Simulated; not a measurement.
# Ge2Yb2Au2, revPBE: a self-consistent calculation at fixed positions

Program: an electronic-structure code (development build), plane waves with its own PAW datasets. The cell is a known structure type with other elements put in, then strained and with its atoms displaced. It was generated, and needn't be a real material.

## Input

Lengths are in Å, energies in eV and positions fractional. Keys for the starting density, mixing and convergence are left out.

```yaml
crystal:
  lattice:
    - [4.413253, -0.008319, 0.009413]
    - [-2.213831, 3.832553, 0.018942]
    - [0.015296, 0.044376, 7.09005]
  atoms:
    - { symbol: Ge, position: [0.343557, 0.674662, 0.258454] }
    - { symbol: Ge, position: [0.661367, 0.330827, 0.777297] }
    - { symbol: Yb, position: [0.988566, 0.958388, 0.990994] }
    - { symbol: Yb, position: [0.051013, 0.012491, 0.492818] }
    - { symbol: Au, position: [0.358905, 0.655587, 0.672244] }
    - { symbol: Au, position: [0.665656, 0.342621, 0.162733] }
kpoints:
  mp_grid: { grid: [5, 5, 3], shift: [0.0, 0.0, 0.5] }
magnetization:
  spin_polarized: false
scf:
  occupations: { method: fermi_dirac }
  lower_state_search: "off"
hamiltonian:
  pseudopotentials: { kind: paw }
  xc: revpbe
basis:
  ecutwfc: 420
```

## Result

- Free energy: -62527.6169 eV per cell, -10421.2695 eV per atom (its zero depends on the PAW datasets)
- Energy extrapolated to zero smearing: -62527.4707 eV per cell
- Valence electrons: 114
- k-points at the start of the run: 38
- Spin: not polarised

Electrons near each atom are the smooth valence density's integral over a sphere (radii in Å: Ge 1.40, Yb 1.40, Au 1.40). The spheres may overlap, only waves up to 11 Å⁻¹ are summed, and the values aren't ionic charges.

| Atom | Electrons |
|---|---|
| Ge 1 | 13.07 |
| Ge 2 | 13.12 |
| Yb 3 | 22.19 |
| Yb 4 | 22.13 |
| Au 5 | 18.04 |
| Au 6 | 18.09 |

Long-wave Fourier components of the smooth valence density, as its integral over the cell times exp(-iG·r), in electrons:

| h k l | d, Å | Re | Im |
|---|---|---|---|
| 0 0 1 | 7.090 | 2.41 | 0.60 |
| 1 -1 0 | 3.830 | 15.4 | -7.15 |
| 0 1 0 | 3.828 | 10.6 | 3.46 |
| 1 0 0 | 3.817 | 8.40 | -3.12 |
| 0 0 2 | 3.545 | 1.82 | -14.6 |
| 0 1 1 | 3.386 | -2.34 | -7.16 |
| 1 0 1 | 3.375 | 1.41 | 18.2 |
| 1 -1 -1 | 3.373 | 1.26 | -14.8 |
| 1 -1 1 | 3.366 | -4.45 | -11.0 |
| 0 1 -1 | 3.351 | -0.64 | -6.33 |
| 1 0 -1 | 3.347 | -0.08 | 20.2 |
| 0 1 2 | 2.617 | 44.0 | 12.1 |
| 1 0 2 | 2.611 | 44.1 | 7.77 |
| 1 -1 -2 | 2.605 | 38.7 | -15.5 |

This state isn't known to be the ground state.
